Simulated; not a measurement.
# Nb6Tl2, r2SCAN: a self-consistent calculation at fixed positions

Program: an electronic-structure code (development build), plane waves with its own PAW datasets. The cell is a slab in vacuum. It was generated, and needn't be a real material.

## Input

Lengths are in Å, energies in eV and positions fractional. Keys for the starting density, mixing and convergence are left out.

```yaml
crystal:
  lattice:
    - [5.556656, 0.0, 0.0]
    - [0.075768, 5.3107, 0.0]
    - [0.0, 0.0, 21.23761241]
  atoms:
    - { symbol: Nb, position: [0.258299, 0.00413, 0.4617843], spin: 1.0 }
    - { symbol: Nb, position: [0.519644, 0.791673, 0.59388493], spin: 1.0 }
    - { symbol: Nb, position: [0.737477, 0.001652, 0.47932351], spin: 1.0 }
    - { symbol: Nb, position: [0.519497, 0.320042, 0.59309849], spin: 1.0 }
    - { symbol: Nb, position: [0.055011, 0.491031, 0.52060947], spin: 1.0 }
    - { symbol: Nb, position: [0.018395, 0.499631, 0.40023331], spin: 1.0 }
    - { symbol: Tl, position: [0.955712, 0.067637, 0.59976669] }
    - { symbol: Tl, position: [0.448416, 0.506225, 0.48238613] }
kpoints:
  mp_grid: { grid: [3, 4, 1], shift: [0.5, 0.0, 0.0] }
magnetization:
  spin_polarized: true
scf:
  occupations: { method: fermi_dirac }
hamiltonian:
  pseudopotentials: { kind: paw }
  xc: r2scan
efield:
  axis: 3
  dipole_correction: true
basis:
  ecutwfc: 500
```

## Result

- Free energy: -50286.1484 eV per cell, -6285.7685 eV per atom (its zero depends on the PAW datasets)
- Energy extrapolated to zero smearing: -50286.0113 eV per cell
- Valence electrons: 104
- k-points at the start of the run: 7
- Spin: collinear
- Total spin moment of the cell: about 2.1 μB

Electrons near each atom are the smooth valence density's integral over a sphere (radii in Å: Nb 1.40, Tl 1.40). The spheres may overlap, only waves up to 11 Å⁻¹ are summed, and the values aren't ionic charges. The spin moments are the program's own, from other spheres that don't overlap.

| Atom | Electrons | Spin moment, μB |
|---|---|---|
| Nb 1 | 11.21 | -0.08 |
| Nb 2 | 11.36 | 0.38 |
| Nb 3 | 11.20 | -0.19 |
| Nb 4 | 11.46 | 0.46 |
| Nb 5 | 11.51 | -0.11 |
| Nb 6 | 11.16 | 0.64 |
| Tl 7 | 11.48 | -0.01 |
| Tl 8 | 11.89 | 0.00 |

Long-wave Fourier components of the smooth valence density, as its integral over the cell times exp(-iG·r), in electrons:

| h k l | d, Å | Re | Im |
|---|---|---|---|
| 0 0 1 | 21.238 | -92.7 | 9.76 |
| 0 0 2 | 10.619 | 63.7 | -14.3 |
| 0 0 3 | 7.079 | -29.4 | 11.1 |
| 1 0 0 | 5.556 | -1.69 | -2.69 |
| 1 0 1 | 5.375 | -2.72 | -5.55 |
| 1 0 -1 | 5.375 | 6.97 | 11.8 |
| 0 1 0 | 5.311 | -2.49 | -4.26 |
| 0 0 4 | 5.309 | 2.36 | -1.82 |
| 0 1 1 | 5.152 | 4.49 | 9.99 |
| 0 1 -1 | 5.152 | 0.22 | -2.98 |
| 1 0 2 | 4.923 | 4.88 | 9.10 |
| 1 0 -2 | 4.923 | -10.9 | -17.5 |
| 0 1 2 | 4.750 | -5.38 | -10.5 |
| 0 1 -2 | 4.750 | 1.32 | 7.26 |

This state isn't known to be the ground state.
